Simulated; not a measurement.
# NiN2, r2SCAN0: a self-consistent calculation at fixed positions

Program: an electronic-structure code (development build), plane waves with its own PAW datasets. The cell is a known structure type with other elements put in, at an estimated volume. It was generated, and needn't be a real material.

## Input

Lengths are in Å, energies in eV and positions fractional. Keys for the starting density, mixing and convergence are left out.

```yaml
crystal:
  lattice:
    - [0.0, 2.39120669, 2.39120669]
    - [2.39120669, 0.0, 2.39120669]
    - [2.39120669, 2.39120669, 0.0]
  atoms:
    - { symbol: Ni, position: [0.0, 0.0, 0.0], spin: 2.0 }
    - { symbol: "N", position: [0.25, 0.25, 0.25] }
    - { symbol: "N", position: [0.75, 0.75, 0.75] }
kpoints:
  mp_grid: { grid: [6, 6, 6], shift: [0, 0, 0] }
magnetization:
  spin_polarized: true
scf:
  occupations: { method: fermi_dirac, width: 0.0894 }
hamiltonian:
  pseudopotentials: { kind: paw }
  xc: r2scan0
basis:
  ecutwfc: 500
```

## Result

- Free energy: -6605.6579 eV per cell, -2201.8860 eV per atom (its zero depends on the PAW datasets)
- Energy extrapolated to zero smearing: -6605.6551 eV per cell
- Valence electrons: 28
- k-points at the start of the run: 16
- Spin: collinear
- Total spin moment of the cell: about 0.1 μB

Electrons near each atom are the smooth valence density's integral over a sphere (radii in Å: Ni 1.38, N 1.02). The spheres may overlap, only waves up to 11 Å⁻¹ are summed, and the values aren't ionic charges. The spin moments are the program's own, from other spheres that don't overlap.

| Atom | Electrons | Spin moment, μB |
|---|---|---|
| Ni 1 | 18.13 | 1.58 |
| N 2 | 4.61 | -0.66 |
| N 3 | 4.61 | -0.66 |

Long-wave Fourier components of the smooth valence density, as its integral over the cell times exp(-iG·r), in electrons:

| h k l | d, Å | Re | Im |
|---|---|---|---|
| 0 0 1 | 2.761 | 12.9 | 0.00 |
| 0 1 0 | 2.761 | 12.9 | 0.00 |
| 1 0 0 | 2.761 | 12.9 | 0.00 |
| 1 1 1 | 2.761 | 12.9 | 0.00 |
| 0 1 1 | 2.391 | 6.63 | 0.00 |
| 1 0 1 | 2.391 | 6.63 | 0.00 |
| 1 1 0 | 2.391 | 6.63 | 0.00 |
| 0 1 -1 | 1.691 | 11.7 | 0.00 |
| 1 0 -1 | 1.691 | 11.7 | 0.00 |
| 1 1 2 | 1.691 | 11.7 | 0.00 |
| 1 -1 0 | 1.691 | 11.7 | 0.00 |
| 1 2 1 | 1.691 | 11.7 | 0.00 |
| 2 1 1 | 1.691 | 11.7 | 0.00 |
| 1 1 -1 | 1.442 | 7.37 | 0.00 |

This state isn't known to be the ground state.
